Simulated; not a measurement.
# Li8Pd4Br4, r2SCAN: a self-consistent calculation at fixed positions

Program: an electronic-structure code (development build), plane waves with its own PAW datasets. The cell is a known structure type with other elements put in, then strained and with its atoms displaced. It was generated, and needn't be a real material.

## Input

Lengths are in Å, energies in eV and positions fractional. Keys for the starting density, mixing and convergence are left out.

```yaml
crystal:
  lattice:
    - [6.513184, 0.194556, -0.087953]
    - [0.226518, 7.474466, -0.281332]
    - [-0.09437, -0.259272, 6.900395]
  atoms:
    - { symbol: Li, position: [0.393251, 0.364331, 0.047755] }
    - { symbol: Li, position: [0.19211, 0.091687, 0.581963] }
    - { symbol: Li, position: [0.132463, 0.657454, 0.548441] }
    - { symbol: Li, position: [0.295303, 0.891088, 0.104105] }
    - { symbol: Li, position: [0.881855, 0.148959, 0.965217] }
    - { symbol: Li, position: [0.711867, 0.407956, 0.409526] }
    - { symbol: Li, position: [0.613719, 0.863754, 0.454735] }
    - { symbol: Li, position: [0.790658, 0.610698, 0.905347] }
    - { symbol: Pd, position: [0.195811, 0.62073, 0.914991] }
    - { symbol: Pd, position: [0.274083, 0.374301, 0.411832] }
    - { symbol: Pd, position: [0.704992, 0.863325, 0.092588] }
    - { symbol: Pd, position: [0.775964, 0.137051, 0.594286] }
    - { symbol: Br, position: [0.211766, 0.089578, 0.921248] }
    - { symbol: Br, position: [0.282357, 0.881017, 0.40543] }
    - { symbol: Br, position: [0.706647, 0.369858, 0.077866] }
    - { symbol: Br, position: [0.793782, 0.632971, 0.571695] }
kpoints:
  mp_grid: { grid: [3, 3, 3], shift: [0.0, 0.5, 0.5] }
magnetization:
  spin_polarized: false
scf:
  occupations: { method: fermi_dirac }
  lower_state_search: "off"
hamiltonian:
  pseudopotentials: { kind: paw }
  xc: r2scan
basis:
  ecutwfc: 500
```

## Result

- Free energy: -40758.5677 eV per cell, -2547.4105 eV per atom (its zero depends on the PAW datasets)
- Energy extrapolated to zero smearing: -40758.4885 eV per cell
- Valence electrons: 124
- k-points at the start of the run: 14
- Spin: not polarised

Electrons near each atom are the smooth valence density's integral over a sphere (radii in Å: Li 1.40, Pd 1.40, Br 1.40). The spheres may overlap, only waves up to 11 Å⁻¹ are summed, and the values aren't ionic charges.

| Atom | Electrons |
|---|---|
| Li 1 | 3.24 |
| Li 2 | 3.39 |
| Li 3 | 3.19 |
| Li 4 | 3.65 |
| Li 5 | 3.39 |
| Li 6 | 3.37 |
| Li 7 | 3.30 |
| Li 8 | 3.15 |
| Pd 9 | 17.16 |
| Pd 10 | 17.13 |
| Pd 11 | 17.17 |
| Pd 12 | 17.15 |
| Br 13 | 6.26 |
| Br 14 | 6.36 |
| Br 15 | 6.32 |
| Br 16 | 6.30 |

Long-wave Fourier components of the smooth valence density, as its integral over the cell times exp(-iG·r), in electrons:

| h k l | d, Å | Re | Im |
|---|---|---|---|
| 0 1 0 | 7.449 | -0.61 | 1.14 |
| 0 0 1 | 6.884 | 0.27 | -1.25 |
| 1 0 0 | 6.503 | 1.20 | 0.15 |
| 0 1 -1 | 5.253 | -1.53 | 23.5 |
| 1 1 0 | 5.048 | -1.87 | 23.3 |
| 0 1 1 | 4.879 | 1.34 | 23.3 |
| 1 0 -1 | 4.785 | 1.41 | -12.8 |
| 1 -1 0 | 4.762 | -3.22 | 22.2 |
| 1 0 1 | 4.672 | -1.25 | 13.2 |
| 1 1 -1 | 4.211 | -0.82 | -14.4 |
| 1 -1 1 | 3.972 | -1.29 | -15.5 |
| 1 1 1 | 3.944 | -4.77 | 14.3 |
| 1 -1 -1 | 3.863 | -4.07 | 13.5 |
| 0 2 0 | 3.724 | -1.62 | 0.64 |

This state isn't known to be the ground state.
